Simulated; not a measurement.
# Nd2Cu2O2S2, PBE: a self-consistent calculation at fixed positions

Program: an electronic-structure code (development build), plane waves with its own PAW datasets. The cell is strained, with displaced atoms. It was generated, and needn't be a real material.

## Input

Lengths are in Å, energies in eV and positions fractional. Keys for the starting density, mixing and convergence are left out.

```yaml
crystal:
  lattice:
    - [3.90717, 0.042449, 0.093907]
    - [0.042449, 3.944491, -0.098901]
    - [0.201925, -0.212663, 8.452881]
  atoms:
    - { symbol: Nd, position: [0.257262, 0.24079, 0.139722] }
    - { symbol: Nd, position: [0.754013, 0.765063, 0.851227] }
    - { symbol: Cu, position: [0.258509, 0.755103, 0.491913] }
    - { symbol: Cu, position: [0.758288, 0.275056, 0.497207] }
    - { symbol: O, position: [0.257162, 0.789951, 0.0016] }
    - { symbol: O, position: [0.731472, 0.24914, 0.018429] }
    - { symbol: S, position: [0.251438, 0.256443, 0.661696] }
    - { symbol: S, position: [0.722286, 0.737668, 0.33251] }
kpoints:
  mp_grid: { grid: [5, 5, 2], shift: [0.0, 0.5, 0.0] }
magnetization:
  spin_polarized: false
scf:
  occupations: { method: fermi_dirac }
  lower_state_search: "off"
hamiltonian:
  pseudopotentials: { kind: paw }
  xc: pbe
basis:
  ecutwfc: 420
```

## Result

- Free energy: -30858.2724 eV per cell, -3857.2840 eV per atom (its zero depends on the PAW datasets)
- Energy extrapolated to zero smearing: -30857.6892 eV per cell
- Valence electrons: 90
- k-points at the start of the run: 26
- Spin: not polarised

Electrons near each atom are the smooth valence density's integral over a sphere (radii in Å: Nd 1.40, Cu 1.40, O 0.95, S 1.32). The spheres may overlap, only waves up to 11 Å⁻¹ are summed, and the values aren't ionic charges.

| Atom | Electrons |
|---|---|
| Nd 1 | 11.83 |
| Nd 2 | 11.59 |
| Cu 3 | 18.69 |
| Cu 4 | 18.62 |
| O 5 | 5.75 |
| O 6 | 5.74 |
| S 7 | 5.43 |
| S 8 | 5.47 |

Long-wave Fourier components of the smooth valence density, as its integral over the cell times exp(-iG·r), in electrons:

| h k l | d, Å | Re | Im |
|---|---|---|---|
| 0 0 1 | 8.437 | -15.1 | -1.67 |
| 0 0 2 | 4.219 | 34.9 | 0.52 |
| 0 1 0 | 3.940 | 0.16 | -0.01 |
| 1 0 0 | 3.903 | -1.70 | -0.08 |
| 0 1 -1 | 3.642 | 11.0 | -0.95 |
| 1 0 1 | 3.610 | -7.32 | 0.74 |
| 0 1 1 | 3.502 | -2.42 | -0.19 |
| 1 0 -1 | 3.478 | 5.97 | -1.31 |
| 0 1 -2 | 2.956 | 18.2 | -0.87 |
| 1 0 2 | 2.937 | -15.4 | -0.76 |
| 0 0 3 | 2.812 | -26.0 | -5.20 |
| 0 1 2 | 2.809 | -18.3 | -0.63 |
| 1 1 0 | 2.806 | 19.7 | -4.73 |
| 1 0 -2 | 2.798 | 13.2 | -1.01 |

This state isn't known to be the ground state.
